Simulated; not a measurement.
# PbBr6Cl2, PBE: a self-consistent calculation at fixed positions

Program: an electronic-structure code (development build), plane waves with its own PAW datasets. The cell is a known structure type with other elements put in, then strained and with its atoms displaced. It was generated, and needn't be a real material.

## Input

Lengths are in Å, energies in eV and positions fractional. Keys for the starting density, mixing and convergence are left out.

```yaml
crystal:
  lattice:
    - [0.065408, 5.303053, 5.12233]
    - [5.116242, 0.129426, 5.058312]
    - [5.32085, 5.443643, -0.075181]
  atoms:
    - { symbol: Pb, position: [0.998663, 0.99626, 0.023851] }
    - { symbol: Br, position: [0.756283, 0.245143, 0.231747] }
    - { symbol: Br, position: [0.23897, 0.750797, 0.24875] }
    - { symbol: Br, position: [0.261597, 0.74656, 0.744] }
    - { symbol: Br, position: [0.77667, 0.245027, 0.72455] }
    - { symbol: Br, position: [0.206106, 0.230243, 0.808231] }
    - { symbol: Br, position: [0.741141, 0.754373, 0.252878] }
    - { symbol: Cl, position: [0.278077, 0.247657, 0.238031] }
    - { symbol: Cl, position: [0.778272, 0.725903, 0.729099] }
kpoints:
  mp_grid: { grid: [3, 3, 3], shift: [0.5, 0.5, 0.5] }
magnetization:
  spin_polarized: false
scf:
  occupations: { method: fermi_dirac }
  lower_state_search: "off"
hamiltonian:
  pseudopotentials: { kind: paw }
  xc: pbe
basis:
  ecutwfc: 420
```

## Result

- Free energy: -30760.7007 eV per cell, -3417.8556 eV per atom (its zero depends on the PAW datasets)
- Energy extrapolated to zero smearing: -30760.4056 eV per cell
- Valence electrons: 70
- k-points at the start of the run: 14
- Spin: not polarised

Electrons near each atom are the smooth valence density's integral over a sphere (radii in Å: Pb 1.40, Br 1.40, Cl 1.28). The spheres may overlap, only waves up to 11 Å⁻¹ are summed, and the values aren't ionic charges.

| Atom | Electrons |
|---|---|
| Pb 1 | 12.43 |
| Br 2 | 6.10 |
| Br 3 | 6.01 |
| Br 4 | 5.87 |
| Br 5 | 5.85 |
| Br 6 | 6.20 |
| Br 7 | 5.95 |
| Cl 8 | 5.91 |
| Cl 9 | 5.91 |

Long-wave Fourier components of the smooth valence density, as its integral over the cell times exp(-iG·r), in electrons:

| h k l | d, Å | Re | Im |
|---|---|---|---|
| 0 0 1 | 6.171 | 12.7 | -2.19 |
| 1 1 1 | 6.051 | 13.7 | -1.30 |
| 1 0 0 | 5.958 | 13.8 | 0.25 |
| 0 1 0 | 5.858 | 11.7 | 0.24 |
| 1 0 1 | 5.303 | 9.90 | -1.16 |
| 0 1 1 | 5.179 | 9.81 | -4.93 |
| 1 1 0 | 5.127 | 10.2 | -1.44 |
| 1 1 2 | 3.804 | 9.55 | -4.75 |
| 1 0 -1 | 3.694 | 10.1 | -3.56 |
| 0 1 -1 | 3.688 | 10.2 | -0.25 |
| 2 1 1 | 3.684 | 9.96 | -3.95 |
| 1 -1 0 | 3.614 | 9.54 | -0.41 |
| 1 2 1 | 3.595 | 9.63 | -0.71 |
| 1 0 2 | 3.237 | 10.3 | -2.47 |

This state isn't known to be the ground state.
